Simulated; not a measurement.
# S6Sn2Cu4, PBE: a self-consistent calculation at fixed positions

Program: an electronic-structure code (development build), plane waves with its own PAW datasets. The cell is a known structure type with other elements put in, at an estimated volume. It was generated, and needn't be a real material.

## Input

Lengths are in Å, energies in eV and positions fractional. Keys for the starting density, mixing and convergence are left out.

```yaml
crystal:
  lattice:
    - [3.392256, 5.866846, 0.0]
    - [3.392256, -5.866846, 0.0]
    - [2.223133, 0.0, -6.387569]
  atoms:
    - { symbol: S, position: [0.762, 0.244, 0.014] }
    - { symbol: S, position: [0.244, 0.762, 0.514] }
    - { symbol: Sn, position: [0.454, 0.272, 0.893] }
    - { symbol: Sn, position: [0.272, 0.454, 0.393] }
    - { symbol: S, position: [0.052, 0.896, 0.015] }
    - { symbol: S, position: [0.896, 0.052, 0.515] }
    - { symbol: Cu, position: [0.788, 0.952, 0.884] }
    - { symbol: Cu, position: [0.952, 0.788, 0.384] }
    - { symbol: Cu, position: [0.628, 0.114, 0.384] }
    - { symbol: Cu, position: [0.114, 0.628, 0.884] }
    - { symbol: S, position: [0.409, 0.591, 0.0] }
    - { symbol: S, position: [0.591, 0.409, 0.5] }
kpoints:
  mp_grid: { grid: [3, 3, 3], shift: [0.5, 0.5, 0.5] }
magnetization:
  spin_polarized: false
scf:
  occupations: { method: fermi_dirac, width: 0.0142 }
  lower_state_search: "off"
hamiltonian:
  pseudopotentials: { kind: paw }
  xc: pbe
basis:
  ecutwfc: 420
```

## Result

- Free energy: -43965.3945 eV per cell, -3663.7829 eV per atom (its zero depends on the PAW datasets)
- Energy extrapolated to zero smearing: -43965.3945 eV per cell
- Valence electrons: 140
- k-points at the start of the run: 10
- Spin: not polarised

Electrons near each atom are the smooth valence density's integral over a sphere (radii in Å: S 1.32, Sn 1.40, Cu 1.40). The spheres may overlap, only waves up to 11 Å⁻¹ are summed, and the values aren't ionic charges.

| Atom | Electrons |
|---|---|
| S 1 | 5.38 |
| S 2 | 5.38 |
| Sn 3 | 12.25 |
| Sn 4 | 12.25 |
| S 5 | 5.39 |
| S 6 | 5.39 |
| Cu 7 | 18.62 |
| Cu 8 | 18.62 |
| Cu 9 | 18.59 |
| Cu 10 | 18.59 |
| S 11 | 5.37 |
| S 12 | 5.37 |

Long-wave Fourier components of the smooth valence density, as its integral over the cell times exp(-iG·r), in electrons:

| h k l | d, Å | Re | Im |
|---|---|---|---|
| 1 -1 0 | 5.867 | -7.51 | 0.00 |
| 0 1 0 | 5.624 | 10.1 | 9.90 |
| 1 0 0 | 5.624 | 10.1 | 9.90 |
| 0 1 1 | 4.996 | -6.60 | 0.29 |
| 1 0 1 | 4.996 | 6.60 | -0.29 |
| 1 -1 1 | 4.321 | -5.81 | 5.80 |
| 1 -1 -1 | 4.321 | 5.81 | 5.80 |
| 0 1 -1 | 3.722 | 0.34 | 5.93 |
| 1 0 -1 | 3.722 | -0.34 | -5.93 |
| 1 -2 0 | 3.338 | -0.11 | 0.34 |
| 2 -1 0 | 3.338 | -0.11 | -0.34 |
| 1 1 0 | 3.204 | 11.2 | 78.3 |
| 1 0 2 | 3.202 | -8.72 | 9.17 |
| 0 1 2 | 3.202 | -8.72 | 9.17 |

This state isn't known to be the ground state.
